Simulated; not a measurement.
# SeO4Cd, PBE: a self-consistent calculation at fixed positions

Program: an electronic-structure code (development build), plane waves with its own PAW datasets. The cell is a known structure type with other elements put in, at an estimated volume. It was generated, and needn't be a real material.

## Input

Lengths are in Å, energies in eV and positions fractional. Keys for the starting density, mixing and convergence are left out.

```yaml
crystal:
  lattice:
    - [0.0, 3.867074, 3.867074]
    - [3.867074, 0.0, 3.867074]
    - [3.867074, 3.867074, 0.0]
  atoms:
    - { symbol: Se, position: [0.0, 0.0, 0.0] }
    - { symbol: O, position: [0.88, 0.88, 0.88] }
    - { symbol: O, position: [0.88, 0.88, 0.36] }
    - { symbol: O, position: [0.36, 0.88, 0.88] }
    - { symbol: O, position: [0.88, 0.36, 0.88] }
    - { symbol: Cd, position: [0.75, 0.75, 0.75] }
kpoints:
  mp_grid: { grid: [4, 4, 4], shift: [0.0, 0.0, 0.0] }
magnetization:
  spin_polarized: false
scf:
  occupations: { method: fermi_dirac, width: 0.0115 }
  lower_state_search: "off"
hamiltonian:
  pseudopotentials: { kind: paw }
  xc: pbe
basis:
  ecutwfc: 420
```

## Result

- Free energy: -15980.8567 eV per cell, -2663.4761 eV per atom (its zero depends on the PAW datasets)
- Energy extrapolated to zero smearing: -15980.8567 eV per cell
- Valence electrons: 60
- k-points at the start of the run: 8
- Spin: not polarised

Electrons near each atom are the smooth valence density's integral over a sphere (radii in Å: Se 1.40, O 0.95, Cd 1.40). The spheres may overlap, only waves up to 11 Å⁻¹ are summed, and the values aren't ionic charges.

| Atom | Electrons |
|---|---|
| Se 1 | 18.94 |
| O 2 | 6.08 |
| O 3 | 6.08 |
| O 4 | 6.08 |
| O 5 | 6.08 |
| Cd 6 | 21.21 |

Long-wave Fourier components of the smooth valence density, as the integral over the cell of the density times exp(-iG·r), in electrons:

| h k l | d, Å | Re | Im |
|---|---|---|---|
| 0 0 1 | 4.465 | 21.0 | 23.1 |
| 0 1 0 | 4.465 | 21.0 | 23.1 |
| 1 0 0 | 4.465 | 21.0 | 23.1 |
| 1 1 1 | 4.465 | 21.0 | -23.1 |
| 0 1 1 | 3.867 | -2.08 | 0.00 |
| 1 0 1 | 3.867 | -2.08 | 0.00 |
| 1 1 0 | 3.867 | -2.08 | 0.00 |
| 0 1 -1 | 2.734 | 22.5 | 0.00 |
| 1 0 -1 | 2.734 | 22.5 | 0.00 |
| 1 1 2 | 2.734 | 22.5 | 0.00 |
| 1 2 1 | 2.734 | 22.5 | 0.00 |
| 1 -1 0 | 2.734 | 22.5 | 0.00 |
| 2 1 1 | 2.734 | 22.5 | 0.00 |
| 0 1 2 | 2.332 | 3.86 | -5.65 |

This state isn't known to be the ground state.
